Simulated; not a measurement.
# Cd3Nb, PBEsol: a self-consistent calculation at fixed positions

Program: an electronic-structure code (development build), plane waves with its own PAW datasets. The cell is a slab in vacuum. It was generated, and needn't be a real material.

## Input

Lengths are in Å, energies in eV and positions fractional. Keys for the starting density, mixing and convergence are left out.

```yaml
crystal:
  lattice:
    - [4.093211, 0.0, 0.0]
    - [0.070348, -4.238894, 0.0]
    - [0.0, 0.0, 15.933648]
  atoms:
    - { symbol: Cd, position: [0.494037, 0.981674, 0.059108] }
    - { symbol: Cd, position: [0.971817, 0.49891, 0.05739] }
    - { symbol: Cd, position: [0.457314, 0.511204, 0.17606] }
    - { symbol: Nb, position: [0.929926, 0.042726, 0.190557] }
kpoints:
  mp_grid: { grid: [5, 4, 1], shift: [0.0, 0.0, 0.0] }
magnetization:
  spin_polarized: false
scf:
  occupations: { method: fermi_dirac }
  lower_state_search: "off"
hamiltonian:
  pseudopotentials: { kind: paw }
  xc: pbesol
basis:
  ecutwfc: 420
```

## Result

- Free energy: -29043.3332 eV per cell, -7260.8333 eV per atom (its zero depends on the PAW datasets)
- Energy extrapolated to zero smearing: -29043.2364 eV per cell
- Valence electrons: 73
- k-points at the start of the run: 11
- Spin: not polarised

Electrons near each atom are the smooth valence density's integral over a sphere (radii in Å: Cd 1.40, Nb 1.40). The spheres may overlap, only waves up to 11 Å⁻¹ are summed, and the values aren't ionic charges.

| Atom | Electrons |
|---|---|
| Cd 1 | 18.87 |
| Cd 2 | 18.85 |
| Cd 3 | 18.99 |
| Nb 4 | 11.11 |

Long-wave Fourier components of the smooth valence density, as the integral over the cell of the density times exp(-iG·r), in electrons:

| h k l | d, Å | Re | Im |
|---|---|---|---|
| 0 0 1 | 15.934 | 50.2 | -43.5 |
| 0 0 2 | 7.967 | 8.05 | -48.0 |
| 0 0 3 | 5.311 | -10.7 | -23.5 |
| 0 1 0 | 4.239 | -7.54 | 0.47 |
| 0 1 1 | 4.096 | -4.64 | 7.44 |
| 0 1 -1 | 4.096 | -3.51 | -4.99 |
| 1 0 0 | 4.093 | -7.64 | 1.75 |
| 0 0 4 | 3.983 | -0.65 | -7.37 |
| 1 0 1 | 3.964 | -3.54 | 8.15 |
| 1 0 -1 | 3.964 | -4.45 | -5.02 |
| 0 1 2 | 3.742 | 3.54 | 8.67 |
| 0 1 -2 | 3.742 | 2.67 | -4.32 |
| 1 0 2 | 3.640 | 4.12 | 8.44 |
| 1 0 -2 | 3.640 | 2.93 | -5.47 |

This state isn't known to be the ground state.
